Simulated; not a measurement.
# Hf2Ge2Te2, r2SCAN: a self-consistent calculation at fixed positions

Program: an electronic-structure code (development build), plane waves with its own PAW datasets. The cell is a known structure type with other elements put in, then strained and with its atoms displaced. It was generated, and needn't be a real material.

## Input

Lengths are in Å, energies in eV and positions fractional. Keys for the starting density, mixing and convergence are left out.

```yaml
crystal:
  lattice:
    - [3.755113, 0.021875, -0.009587]
    - [0.021875, 3.690772, -0.004199]
    - [-0.025417, -0.011131, 9.789321]
  atoms:
    - { symbol: Hf, position: [0.965481, 0.494289, 0.213915] }
    - { symbol: Hf, position: [0.464464, 0.998982, 0.781826] }
    - { symbol: Ge, position: [0.022133, 0.007653, 0.010545] }
    - { symbol: Ge, position: [0.511035, 0.523979, 0.995766] }
    - { symbol: Te, position: [0.024429, 0.486227, 0.649648] }
    - { symbol: Te, position: [0.478214, 0.985587, 0.352082] }
kpoints:
  mp_grid: { grid: [5, 5, 2], shift: [0.5, 0.0, 0.0] }
magnetization:
  spin_polarized: false
scf:
  occupations: { method: fermi_dirac, width: 0.0112 }
  lower_state_search: "off"
hamiltonian:
  pseudopotentials: { kind: paw }
  xc: r2scan
basis:
  ecutwfc: 500
```

## Result

- Free energy: -54065.7301 eV per cell, -9010.9550 eV per atom (its zero depends on the PAW datasets)
- Energy extrapolated to zero smearing: -54065.7295 eV per cell
- Valence electrons: 112
- k-points at the start of the run: 26
- Spin: not polarised

Electrons near each atom are the smooth valence density's integral over a sphere (radii in Å: Hf 1.40, Ge 1.40, Te 1.40). The spheres may overlap, only waves up to 11 Å⁻¹ are summed, and the values aren't ionic charges.

| Atom | Electrons |
|---|---|
| Hf 1 | 23.96 |
| Hf 2 | 23.93 |
| Ge 3 | 13.29 |
| Ge 4 | 13.28 |
| Te 5 | 14.31 |
| Te 6 | 14.27 |

Long-wave Fourier components of the smooth valence density, as its integral over the cell times exp(-iG·r), in electrons:

| h k l | d, Å | Re | Im |
|---|---|---|---|
| 0 0 1 | 9.789 | 19.4 | -0.30 |
| 0 0 2 | 4.895 | -23.5 | -1.92 |
| 1 0 0 | 3.755 | -0.06 | -4.14 |
| 0 1 0 | 3.691 | 0.10 | 0.57 |
| 1 0 -1 | 3.512 | -7.70 | 21.4 |
| 1 0 1 | 3.500 | 8.72 | -19.0 |
| 0 1 -1 | 3.456 | -1.17 | -18.0 |
| 0 1 1 | 3.451 | 0.16 | 19.8 |
| 0 0 3 | 3.263 | 17.0 | -2.39 |
| 1 0 -2 | 2.987 | -2.77 | 34.0 |
| 1 0 2 | 2.972 | 2.81 | -33.2 |
| 0 1 -2 | 2.950 | 1.87 | -28.8 |
| 0 1 2 | 2.944 | -2.22 | 31.6 |
| 1 1 0 | 2.648 | -29.5 | -12.6 |

This state isn't known to be the ground state.
